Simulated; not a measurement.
# LaCo2B2, PBE: a self-consistent calculation at fixed positions

Program: an electronic-structure code (development build), plane waves with its own PAW datasets. The cell is strained, with displaced atoms. It was generated, and needn't be a real material.

## Input

Lengths are in Å, energies in eV and positions fractional. Keys for the starting density, mixing and convergence are left out.

```yaml
crystal:
  lattice:
    - [-0.007852, 3.68744, -0.049199]
    - [3.693173, -0.007852, -0.066964]
    - [1.937251, 1.90929, -5.249044]
  atoms:
    - { symbol: La, position: [0.007718, 0.047925, 0.992217] }
    - { symbol: Co, position: [0.814942, 0.270415, 0.509744] }
    - { symbol: Co, position: [0.20069, 0.732203, 0.528318] }
    - { symbol: B, position: [0.425349, 0.359507, 0.211046] }
    - { symbol: B, position: [0.677659, 0.633871, 0.719555] }
kpoints:
  mp_grid: { grid: [5, 5, 4], shift: [0.5, 0.5, 0.0] }
magnetization:
  spin_polarized: false
scf:
  occupations: { method: fermi_dirac }
  lower_state_search: "off"
hamiltonian:
  pseudopotentials: { kind: paw }
  xc: pbe
basis:
  ecutwfc: 420
```

## Result

- Free energy: -16813.7892 eV per cell, -3362.7578 eV per atom (its zero depends on the PAW datasets)
- Energy extrapolated to zero smearing: -16813.7241 eV per cell
- Valence electrons: 51
- k-points at the start of the run: 51
- Spin: not polarised

Electrons near each atom are the smooth valence density's integral over a sphere (radii in Å: La 1.40, Co 1.39, B 1.15). The spheres may overlap, only waves up to 11 Å⁻¹ are summed, and the values aren't ionic charges.

| Atom | Electrons |
|---|---|
| La 1 | 8.33 |
| Co 2 | 16.88 |
| Co 3 | 17.03 |
| B 4 | 2.48 |
| B 5 | 2.92 |

Long-wave Fourier components of the smooth valence density, as its integral over the cell times exp(-iG·r), in electrons:

| h k l | d, Å | Re | Im |
|---|---|---|---|
| 0 0 1 | 5.187 | -22.5 | 4.05 |
| 0 1 1 | 3.518 | 4.06 | -2.18 |
| 1 0 1 | 3.503 | -5.28 | 1.63 |
| 1 0 0 | 3.445 | 12.3 | 0.07 |
| 0 1 0 | 3.438 | -0.63 | -1.53 |
| 1 -1 0 | 2.615 | -17.7 | 0.89 |
| 1 1 1 | 2.602 | -15.9 | 2.63 |
| 0 0 2 | 2.594 | 23.3 | -6.14 |
| 0 1 2 | 2.571 | 3.92 | -0.04 |
| 1 0 2 | 2.557 | 9.51 | -1.30 |
| 1 0 -1 | 2.489 | -5.37 | -1.60 |
| 0 1 -1 | 2.479 | 7.88 | -0.74 |
| 1 1 2 | 2.369 | 22.1 | -6.49 |
| 1 -1 -1 | 2.341 | 23.0 | 2.02 |

This state isn't known to be the ground state.
